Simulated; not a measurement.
# NaO2In, r2SCAN: a self-consistent calculation at fixed positions

Program: an electronic-structure code (development build), plane waves with its own PAW datasets. The cell is a known structure type with other elements put in, then strained and with its atoms displaced. It was generated, and needn't be a real material. It carries a charge of +1 e.

## Input

Lengths are in Å, energies in eV and positions fractional. Keys for the starting density, mixing and convergence are left out.

```yaml
crystal:
  lattice:
    - [1.643614, 2.882092, -0.014386]
    - [-1.591507, 2.852007, -0.014209]
    - [-0.017708, -1.94307, 6.402519]
  atoms:
    - { symbol: Na, position: [0.017317, 0.983451, 0.010405], spin: 0.25 }
    - { symbol: O, position: [0.111099, 0.133137, 0.328066], spin: 0.25 }
    - { symbol: O, position: [0.850523, 0.907569, 0.648644], spin: 0.25 }
    - { symbol: In, position: [0.449097, 0.51303, 0.504121], spin: 0.25 }
kpoints:
  mp_grid: { grid: [6, 6, 3], shift: [0.5, 0.5, 0.0] }
magnetization:
  spin_polarized: true
scf:
  occupations: { method: fermi_dirac, width: 0.049 }
hamiltonian:
  pseudopotentials: { kind: paw }
  xc: r2scan
basis:
  ecutwfc: 500
total_charge: 1.0
```

## Result

- Free energy: -8243.7865 eV per cell, -2060.9466 eV per atom (its zero depends on the PAW datasets)
- Energy extrapolated to zero smearing: -8243.7807 eV per cell
- Valence electrons: 33
- k-points at the start of the run: 54
- Spin: collinear
- Total spin moment of the cell: about 1.0 μB

Electrons near each atom are the smooth valence density's integral over a sphere (radii in Å: Na 1.40, O 0.95, In 1.40). The spheres may overlap, only waves up to 11 Å⁻¹ are summed, and the values aren't ionic charges. The spin moments are the program's own, from other spheres that don't overlap.

| Atom | Electrons | Spin moment, μB |
|---|---|---|
| Na 1 | 8.36 | 0.00 |
| O 2 | 5.54 | 0.55 |
| O 3 | 5.62 | 0.39 |
| In 4 | 11.66 | 0.03 |

Long-wave Fourier components of the smooth valence density, as the integral over the cell of the density times exp(-iG·r), in electrons:

| h k l | d, Å | Re | Im |
|---|---|---|---|
| 0 0 1 | 6.393 | -9.10 | -0.68 |
| 0 0 2 | 3.196 | 10.6 | -1.92 |
| 1 1 -1 | 2.839 | 6.72 | -2.06 |
| 1 0 0 | 2.807 | 5.61 | -2.23 |
| 0 1 0 | 2.764 | 5.89 | 0.43 |
| 1 1 0 | 2.739 | 13.6 | 1.65 |
| 1 0 -1 | 2.726 | 15.1 | 2.14 |
| 0 1 -1 | 2.687 | 14.3 | 0.45 |
| 1 1 -2 | 2.471 | 5.22 | 3.62 |
| 1 0 1 | 2.438 | 4.56 | -0.70 |
| 0 1 1 | 2.410 | 5.05 | -0.03 |
| 1 0 -2 | 2.288 | -6.19 | -1.79 |
| 1 1 1 | 2.285 | -5.95 | -2.05 |
| 0 1 -2 | 2.264 | -6.22 | 3.26 |

This state isn't known to be the ground state.
